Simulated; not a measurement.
# Mg3Tl3La3, r2SCAN: a self-consistent calculation at fixed positions

Program: an electronic-structure code (development build), plane waves with its own PAW datasets. The cell is a known structure type with other elements put in, at an estimated volume. It was generated, and needn't be a real material.

## Input

Lengths are in Å, energies in eV and positions fractional. Keys for the starting density, mixing and convergence are left out.

```yaml
crystal:
  lattice:
    - [3.904049, 6.762008, 0.0]
    - [-3.904049, 6.762008, 0.0]
    - [0.0, 0.0, 4.778564]
  atoms:
    - { symbol: Mg, position: [0.7561, 0.2439, 0.5] }
    - { symbol: Mg, position: [0.2439, 0.0, 0.5] }
    - { symbol: Mg, position: [0.0, 0.7561, 0.5] }
    - { symbol: Tl, position: [0.0, 0.0, 0.0] }
    - { symbol: Tl, position: [0.6667, 0.6666, 0.5] }
    - { symbol: Tl, position: [0.3333, 0.3334, 0.5] }
    - { symbol: La, position: [0.42431, 0.57569, 0.0] }
    - { symbol: La, position: [0.57569, 0.0, 0.0] }
    - { symbol: La, position: [0.0, 0.42431, 0.0] }
kpoints:
  mp_grid: { grid: [3, 3, 4], shift: [0.0, 0.0, 0.0] }
magnetization:
  spin_polarized: false
scf:
  occupations: { method: methfessel_paxton, width: 0.0251 }
  lower_state_search: "off"
hamiltonian:
  pseudopotentials: { kind: paw }
  xc: r2scan
basis:
  ecutwfc: 500
```

## Result

- Free energy: -58953.2665 eV per cell, -6550.3629 eV per atom (its zero depends on the PAW datasets)
- Energy extrapolated to zero smearing: -58953.2661 eV per cell
- Valence electrons: 102
- k-points at the start of the run: 12
- Spin: not polarised

Electrons near each atom are the smooth valence density's integral over a sphere (radii in Å: Mg 1.40, Tl 1.40, La 1.40). The spheres may overlap, only waves up to 11 Å⁻¹ are summed, and the values aren't ionic charges.

| Atom | Electrons |
|---|---|
| Mg 1 | 8.87 |
| Mg 2 | 8.87 |
| Mg 3 | 8.87 |
| Tl 4 | 11.46 |
| Tl 5 | 11.52 |
| Tl 6 | 11.52 |
| La 7 | 8.16 |
| La 8 | 8.16 |
| La 9 | 8.16 |

Long-wave Fourier components of the smooth valence density, as its integral over the cell times exp(-iG·r), in electrons:

| h k l | d, Å | Re | Im |
|---|---|---|---|
| 0 1 0 | 6.762 | 2.96 | 0.00 |
| 1 0 0 | 6.762 | 2.97 | 0.00 |
| 1 1 0 | 6.762 | 2.97 | 0.00 |
| 0 0 1 | 4.779 | -14.3 | 0.00 |
| 1 2 0 | 3.904 | 12.5 | -5.24 |
| 1 -1 0 | 3.904 | 12.5 | -5.24 |
| 2 1 0 | 3.904 | 12.5 | 5.24 |
| 0 1 1 | 3.902 | 4.75 | 0.00 |
| 0 1 -1 | 3.902 | 4.75 | 0.00 |
| 1 0 1 | 3.902 | 4.74 | 0.00 |
| 1 0 -1 | 3.902 | 4.74 | 0.00 |
| 1 1 1 | 3.902 | 4.74 | 0.00 |
| 1 1 -1 | 3.902 | 4.74 | 0.00 |
| 0 2 0 | 3.381 | 2.74 | 0.00 |

This state isn't known to be the ground state.
